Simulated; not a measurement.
# Hf2Co4Sn2, revPBE: a self-consistent calculation at fixed positions

Program: an electronic-structure code (development build), plane waves with its own PAW datasets. The cell is strained, with displaced atoms. It was generated, and needn't be a real material.

## Input

Lengths are in Å, energies in eV and positions fractional. Keys for the starting density, mixing and convergence are left out.

```yaml
crystal:
  lattice:
    - [-3.064028, 6.134427, 3.073219]
    - [3.063804, 0.002481, 3.068034]
    - [3.068603, 3.07066, -0.002317]
  atoms:
    - { symbol: Hf, position: [0.993657, 0.981536, 0.009922] }
    - { symbol: Hf, position: [0.503583, 0.520586, 0.993569] }
    - { symbol: Co, position: [0.134679, 0.377385, 0.245013] }
    - { symbol: Co, position: [0.624593, 0.876492, 0.24557] }
    - { symbol: Co, position: [0.369547, 0.118563, 0.750568] }
    - { symbol: Co, position: [0.874591, 0.610494, 0.750027] }
    - { symbol: Sn, position: [0.258353, 0.75913, 0.502317] }
    - { symbol: Sn, position: [0.756991, 0.250475, 0.497236] }
kpoints:
  mp_grid: { grid: [3, 5, 5], shift: [0.5, 0.5, 0.0] }
magnetization:
  spin_polarized: false
scf:
  occupations: { method: gaussian, width: 0.0531 }
  lower_state_search: "off"
hamiltonian:
  pseudopotentials: { kind: paw }
  xc: revpbe
basis:
  ecutwfc: 420
```

## Result

- Free energy: -64041.5170 eV per cell, -8005.1896 eV per atom (its zero depends on the PAW datasets)
- Energy extrapolated to zero smearing: -64041.5111 eV per cell
- Valence electrons: 148
- k-points at the start of the run: 38
- Spin: not polarised

Electrons near each atom are the smooth valence density's integral over a sphere (radii in Å: Hf 1.40, Co 1.39, Sn 1.40). The spheres may overlap, only waves up to 11 Å⁻¹ are summed, and the values aren't ionic charges.

| Atom | Electrons |
|---|---|
| Hf 1 | 24.31 |
| Hf 2 | 24.32 |
| Co 3 | 16.91 |
| Co 4 | 16.96 |
| Co 5 | 16.92 |
| Co 6 | 16.96 |
| Sn 7 | 12.69 |
| Sn 8 | 12.68 |

Long-wave Fourier components of the smooth valence density, as the integral over the cell of the density times exp(-iG·r), in electrons:

| h k l | d, Å | Re | Im |
|---|---|---|---|
| 1 0 0 | 7.086 | -0.49 | 0.44 |
| 1 0 1 | 3.703 | 0.07 | 0.06 |
| 0 1 0 | 3.700 | 0.03 | 4.34 |
| 0 1 1 | 3.699 | -0.20 | 2.36 |
| 0 0 1 | 3.547 | 20.7 | -0.44 |
| 2 0 0 | 3.543 | 17.2 | 2.53 |
| 1 1 1 | 3.543 | 22.3 | 1.16 |
| 1 -1 0 | 3.539 | 18.8 | 0.97 |
| 1 1 0 | 3.071 | 0.37 | -2.35 |
| 2 0 1 | 3.068 | 0.71 | -1.53 |
| 1 -1 -1 | 3.066 | 0.73 | 2.99 |
| 1 0 -1 | 2.818 | 0.01 | 1.83 |
| 2 1 1 | 2.817 | 1.79 | 3.09 |
| 2 -1 0 | 2.812 | -0.26 | -4.05 |

This state isn't known to be the ground state. Spin polarisation was switched off, and a magnetic state may lie much lower.
